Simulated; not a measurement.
# Ce4Ir8Si4, r2SCAN: a self-consistent calculation at fixed positions

Program: an electronic-structure code (development build), plane waves with its own PAW datasets. The cell is strained, with displaced atoms. It was generated, and needn't be a real material.

## Input

Lengths are in Å, energies in eV and positions fractional. Keys for the starting density, mixing and convergence are left out.

```yaml
crystal:
  lattice:
    - [0.000604, 4.090886, -0.020057]
    - [4.11754, 0.000604, 0.00373]
    - [2.042844, 2.132997, -17.860978]
  atoms:
    - { symbol: Ce, position: [0.486081, 0.230845, 0.591356] }
    - { symbol: Ce, position: [0.185343, 0.458484, 0.117809] }
    - { symbol: Ce, position: [0.529045, 0.786284, 0.396146] }
    - { symbol: Ce, position: [0.77555, 0.567117, 0.907087] }
    - { symbol: Ir, position: [0.851028, 0.120039, 0.74986] }
    - { symbol: Ir, position: [0.114972, 0.866999, 0.258681] }
    - { symbol: Ir, position: [0.617075, 0.333399, 0.249447] }
    - { symbol: Ir, position: [0.364582, 0.701606, 0.752122] }
    - { symbol: Ir, position: [0.26627, 0.008314, 0.95647] }
    - { symbol: Ir, position: [0.994274, 0.206545, 0.463244] }
    - { symbol: Ir, position: [0.792749, 0.997862, 0.040981] }
    - { symbol: Ir, position: [0.96342, 0.761137, 0.537049] }
    - { symbol: Si, position: [0.304855, 0.070053, 0.816491] }
    - { symbol: Si, position: [0.108012, 0.336771, 0.331415] }
    - { symbol: Si, position: [0.667051, 0.917408, 0.180587] }
    - { symbol: Si, position: [0.956394, 0.72377, 0.688394] }
kpoints:
  mp_grid: { grid: [5, 5, 1], shift: [0.0, 0.0, 0.5] }
magnetization:
  spin_polarized: false
scf:
  occupations: { method: fermi_dirac }
  lower_state_search: standard
hamiltonian:
  pseudopotentials: { kind: paw }
  xc: r2scan
basis:
  ecutwfc: 500
```

## Result

- Free energy: -124515.9278 eV per cell, -7782.2455 eV per atom (its zero depends on the PAW datasets)
- Energy extrapolated to zero smearing: -124515.6047 eV per cell
- Valence electrons: 200
- k-points at the start of the run: 13
- Spin: not polarised

Electrons near each atom are the smooth valence density's integral over a sphere (radii in Å: Ce 1.40, Ir 1.40, Si 1.40). The spheres may overlap, only waves up to 11 Å⁻¹ are summed, and the values aren't ionic charges.

| Atom | Electrons |
|---|---|
| Ce 1 | 9.32 |
| Ce 2 | 9.29 |
| Ce 3 | 9.31 |
| Ce 4 | 9.29 |
| Ir 5 | 16.48 |
| Ir 6 | 16.23 |
| Ir 7 | 16.28 |
| Ir 8 | 16.62 |
| Ir 9 | 16.24 |
| Ir 10 | 16.59 |
| Ir 11 | 16.20 |
| Ir 12 | 16.47 |
| Si 13 | 4.68 |
| Si 14 | 4.01 |
| Si 15 | 4.09 |
| Si 16 | 4.55 |

Long-wave Fourier components of the smooth valence density, as its integral over the cell times exp(-iG·r), in electrons:

| h k l | d, Å | Re | Im |
|---|---|---|---|
| 0 0 1 | 17.852 | -1.78 | -1.64 |
| 0 0 2 | 8.926 | -4.29 | 2.63 |
| 0 0 3 | 5.951 | -2.66 | 1.44 |
| 0 0 4 | 4.463 | 55.7 | -0.47 |
| 0 1 0 | 4.091 | 29.0 | 3.19 |
| 0 1 1 | 4.090 | 2.60 | 4.53 |
| 1 0 1 | 4.069 | -10.8 | -4.66 |
| 1 0 0 | 4.060 | 18.3 | 3.98 |
| 0 1 -1 | 3.893 | 16.7 | -3.75 |
| 0 1 2 | 3.889 | 11.5 | 0.73 |
| 1 0 2 | 3.880 | 24.4 | 1.45 |
| 1 0 -1 | 3.857 | -11.4 | -0.08 |
| 0 0 5 | 3.570 | -4.76 | 8.43 |
| 0 1 -2 | 3.570 | 15.1 | -5.24 |

This state isn't known to be the ground state.
